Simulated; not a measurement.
# HfSe2, r2SCAN: a self-consistent calculation at fixed positions

Program: an electronic-structure code (development build), plane waves with its own PAW datasets. The cell is a known structure type with other elements put in, at an estimated volume. It was generated, and needn't be a real material.

## Input

Lengths are in Å, energies in eV and positions fractional. Keys for the starting density, mixing and convergence are left out.

```yaml
crystal:
  lattice:
    - [0.0, 3.264025, 3.264025]
    - [3.264025, 0.0, 3.264025]
    - [3.264025, 3.264025, 0.0]
  atoms:
    - { symbol: Hf, position: [0.0, 0.0, 0.0] }
    - { symbol: Se, position: [0.25, 0.25, 0.25] }
    - { symbol: Se, position: [0.75, 0.75, 0.75] }
kpoints:
  mp_grid: { grid: [5, 5, 5], shift: [0.0, 0.0, 0.0] }
magnetization:
  spin_polarized: false
scf:
  occupations: { method: gaussian, width: 0.2159 }
  lower_state_search: "off"
hamiltonian:
  pseudopotentials: { kind: paw }
  xc: r2scan
basis:
  ecutwfc: 500
```

## Result

- Free energy: -26692.6253 eV per cell, -8897.5418 eV per atom (its zero depends on the PAW datasets)
- Energy extrapolated to zero smearing: -26692.6172 eV per cell
- Valence electrons: 58
- k-points at the start of the run: 10
- Spin: not polarised

Electrons near each atom are the smooth valence density's integral over a sphere (radii in Å: Hf 1.40, Se 1.40). The spheres may overlap, only waves up to 11 Å⁻¹ are summed, and the values aren't ionic charges.

| Atom | Electrons |
|---|---|
| Hf 1 | 23.72 |
| Se 2 | 15.15 |
| Se 3 | 15.15 |

Long-wave Fourier components of the smooth valence density, as the integral over the cell of the density times exp(-iG·r), in electrons:

| h k l | d, Å | Re | Im |
|---|---|---|---|
| 0 0 1 | 3.769 | 19.6 | 0.00 |
| 0 1 0 | 3.769 | 19.6 | 0.00 |
| 1 0 0 | 3.769 | 19.6 | 0.00 |
| 1 1 1 | 3.769 | 19.6 | 0.00 |
| 0 1 1 | 3.264 | -4.88 | 0.00 |
| 1 0 1 | 3.264 | -4.88 | 0.00 |
| 1 1 0 | 3.264 | -4.88 | 0.00 |
| 0 1 -1 | 2.308 | 32.0 | 0.00 |
| 1 0 -1 | 2.308 | 32.0 | 0.00 |
| 1 1 2 | 2.308 | 32.0 | 0.00 |
| 1 2 1 | 2.308 | 32.0 | 0.00 |
| 1 -1 0 | 2.308 | 32.0 | 0.00 |
| 2 1 1 | 2.308 | 32.0 | 0.00 |
| 0 1 2 | 1.968 | 11.8 | 0.00 |

This state isn't known to be the ground state.
